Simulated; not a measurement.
# Cu2CaS2, PBE: a self-consistent calculation at fixed positions

Program: an electronic-structure code (development build), plane waves with its own PAW datasets. The cell is strained, with displaced atoms. It was generated, and needn't be a real material.

## Input

Lengths are in Å, energies in eV and positions fractional. Keys for the starting density, mixing and convergence are left out.

```yaml
crystal:
  lattice:
    - [1.947862, 3.372992, 0.000478]
    - [-1.949009, 3.373654, -0.000984]
    - [0.002422, -0.000484, 6.445001]
  atoms:
    - { symbol: Cu, position: [0.364325, 0.322344, 0.356996] }
    - { symbol: Cu, position: [0.710419, 0.627093, 0.619692] }
    - { symbol: Ca, position: [0.988563, 0.99958, 0.986336] }
    - { symbol: S, position: [0.348093, 0.324144, 0.728057] }
    - { symbol: S, position: [0.675305, 0.641268, 0.260849] }
kpoints:
  mp_grid: { grid: [5, 5, 3], shift: [0.0, 0.0, 0.5] }
magnetization:
  spin_polarized: false
scf:
  occupations: { method: methfessel_paxton, width: 0.0461 }
  lower_state_search: "off"
hamiltonian:
  pseudopotentials: { kind: paw }
  xc: pbe
basis:
  ecutwfc: 420
```

## Result

- Free energy: -16875.8934 eV per cell, -3375.1787 eV per atom (its zero depends on the PAW datasets)
- Energy extrapolated to zero smearing: -16875.8934 eV per cell
- Valence electrons: 60
- k-points at the start of the run: 38
- Spin: not polarised

Electrons near each atom are the smooth valence density's integral over a sphere (radii in Å: Cu 1.40, Ca 1.40, S 1.32). The spheres may overlap, only waves up to 11 Å⁻¹ are summed, and the values aren't ionic charges.

| Atom | Electrons |
|---|---|
| Cu 1 | 18.78 |
| Cu 2 | 18.78 |
| Ca 3 | 8.51 |
| S 4 | 5.55 |
| S 5 | 5.56 |

Long-wave Fourier components of the smooth valence density, as its integral over the cell times exp(-iG·r), in electrons:

| h k l | d, Å | Re | Im |
|---|---|---|---|
| 0 0 1 | 6.445 | -16.6 | -1.08 |
| 0 1 0 | 3.375 | -14.7 | -3.16 |
| 1 0 0 | 3.374 | -10.9 | 4.00 |
| 1 1 0 | 3.373 | -10.5 | 1.43 |
| 0 0 2 | 3.223 | -2.34 | 0.27 |
| 0 1 -1 | 2.991 | 30.2 | 1.68 |
| 1 0 1 | 2.990 | 0.60 | 2.27 |
| 0 1 1 | 2.989 | 4.21 | -0.26 |
| 1 1 -1 | 2.989 | 0.58 | 1.44 |
| 1 1 1 | 2.989 | 29.0 | 0.50 |
| 1 0 -1 | 2.988 | 28.1 | -8.15 |
| 0 1 -2 | 2.332 | -13.2 | -0.90 |
| 1 0 2 | 2.331 | 28.6 | -1.03 |
| 1 1 -2 | 2.330 | 28.1 | -5.66 |

This state isn't known to be the ground state.
